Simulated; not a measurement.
# Y4Cr3SnO16, r2SCAN: a self-consistent calculation at fixed positions

Program: an electronic-structure code (development build), plane waves with its own PAW datasets. The cell is a crystal's, with a point defect. It was generated, and needn't be a real material.

## Input

Lengths are in Å, energies in eV and positions fractional. Keys for the starting density, mixing and convergence are left out.

```yaml
crystal:
  lattice:
    - [-7.482385, -0.346853, 6.342935]
    - [3.521775, -3.592384, 3.119142]
    - [3.771871, 3.745724, 3.009058]
  atoms:
    - { symbol: "Y", position: [0.001324, 0.981928, 0.986471] }
    - { symbol: "Y", position: [0.501918, 0.501298, 0.493872] }
    - { symbol: "Y", position: [0.120158, 0.63862, 0.636719] }
    - { symbol: "Y", position: [0.618979, 0.114694, 0.128137] }
    - { symbol: Cr, position: [0.242202, 0.238335, 0.243255], spin: 3.0 }
    - { symbol: Cr, position: [0.750352, 0.733125, 0.750484], spin: 3.0 }
    - { symbol: Cr, position: [0.368596, 0.874487, 0.880721], spin: 3.0 }
    - { symbol: Sn, position: [0.871925, 0.373231, 0.391205] }
    - { symbol: O, position: [0.163061, 0.98166, 0.359174] }
    - { symbol: O, position: [0.663854, 0.466078, 0.859031] }
    - { symbol: O, position: [0.392809, 0.684744, 0.703783] }
    - { symbol: O, position: [0.879762, 0.191963, 0.196985] }
    - { symbol: O, position: [0.162248, 0.344663, 0.993038] }
    - { symbol: O, position: [0.653978, 0.845302, 0.466508] }
    - { symbol: O, position: [0.20029, 0.888711, 0.893052] }
    - { symbol: O, position: [0.68374, 0.397103, 0.363147] }
    - { symbol: O, position: [0.452169, 0.140033, 0.76555] }
    - { symbol: O, position: [0.965175, 0.644303, 0.281233] }
    - { symbol: O, position: [0.420741, 0.231328, 0.245996] }
    - { symbol: O, position: [0.914935, 0.755056, 0.739479] }
    - { symbol: O, position: [0.460703, 0.771099, 0.132094] }
    - { symbol: O, position: [0.95721, 0.287993, 0.630844] }
    - { symbol: O, position: [0.23908, 0.409193, 0.425822] }
    - { symbol: O, position: [0.746823, 0.92323, 0.927011] }
kpoints:
  mp_grid: { grid: [2, 3, 3], shift: [0.5, 0.0, 0.5] }
magnetization:
  spin_polarized: true
scf:
  occupations: { method: fermi_dirac, width: 0.0491 }
hamiltonian:
  pseudopotentials: { kind: paw }
  xc: r2scan
total_charge: 1
basis:
  ecutwfc: 500
```

## Result

- Free energy: -40746.6735 eV per cell, -1697.7781 eV per atom (its zero depends on the PAW datasets)
- Energy extrapolated to zero smearing: -40746.6451 eV per cell
- Valence electrons: 195
- k-points at the start of the run: 9
- Spin: collinear
- Total spin moment of the cell: about 1.0 μB

Electrons near each atom are the smooth valence density's integral over a sphere (radii in Å: Y 1.40, Cr 1.40, Sn 1.40, O 0.95). The spheres may overlap, only waves up to 11 Å⁻¹ are summed, and the values aren't ionic charges. The spin moments are the program's own, from other spheres that don't overlap.

| Atom | Electrons | Spin moment, μB |
|---|---|---|
| Y 1 | 8.74 | 0.00 |
| Y 2 | 8.76 | 0.00 |
| Y 3 | 8.67 | 0.00 |
| Y 4 | 8.73 | 0.00 |
| Cr 5 | 16.34 | 0.03 |
| Cr 6 | 15.59 | 0.38 |
| Cr 7 | 15.88 | 0.54 |
| Sn 8 | 15.04 | 0.00 |
| O 9 | 5.70 | 0.00 |
| O 10 | 5.65 | -0.04 |
| O 11 | 5.63 | -0.02 |
| O 12 | 5.77 | -0.05 |
| O 13 | 5.79 | 0.00 |
| O 14 | 5.66 | -0.02 |
| O 15 | 5.78 | 0.00 |
| O 16 | 5.80 | -0.02 |
| O 17 | 5.66 | -0.02 |
| O 18 | 5.82 | -0.01 |
| O 19 | 5.66 | 0.00 |
| O 20 | 5.81 | -0.01 |
| O 21 | 5.76 | -0.01 |
| O 22 | 6.15 | 0.00 |
| O 23 | 5.66 | 0.00 |
| O 24 | 5.63 | -0.03 |

Long-wave Fourier components of the smooth valence density, as its integral over the cell times exp(-iG·r), in electrons:

| h k l | d, Å | Re | Im |
|---|---|---|---|
| 1 0 0 | 9.653 | -0.07 | -0.25 |
| 0 0 1 | 5.834 | 0.87 | -0.29 |
| 0 1 0 | 5.717 | 1.10 | 1.32 |
| 1 0 -1 | 5.380 | 0.25 | -3.36 |
| 1 -1 0 | 5.029 | 2.71 | -3.94 |
| 2 0 0 | 4.827 | -9.80 | 8.79 |
| 1 1 0 | 4.815 | -11.0 | -13.6 |
| 0 1 1 | 4.695 | -10.4 | 10.4 |
| 1 0 1 | 4.679 | -11.6 | -10.4 |
| 1 -1 -1 | 4.529 | -2.17 | 0.83 |
| 2 0 -1 | 4.043 | 1.76 | 0.33 |
| 1 1 1 | 3.970 | 1.48 | 2.29 |
| 2 -1 0 | 3.782 | 0.08 | -0.21 |
| 2 -1 -1 | 3.687 | 77.5 | 0.93 |

This state isn't known to be the ground state.
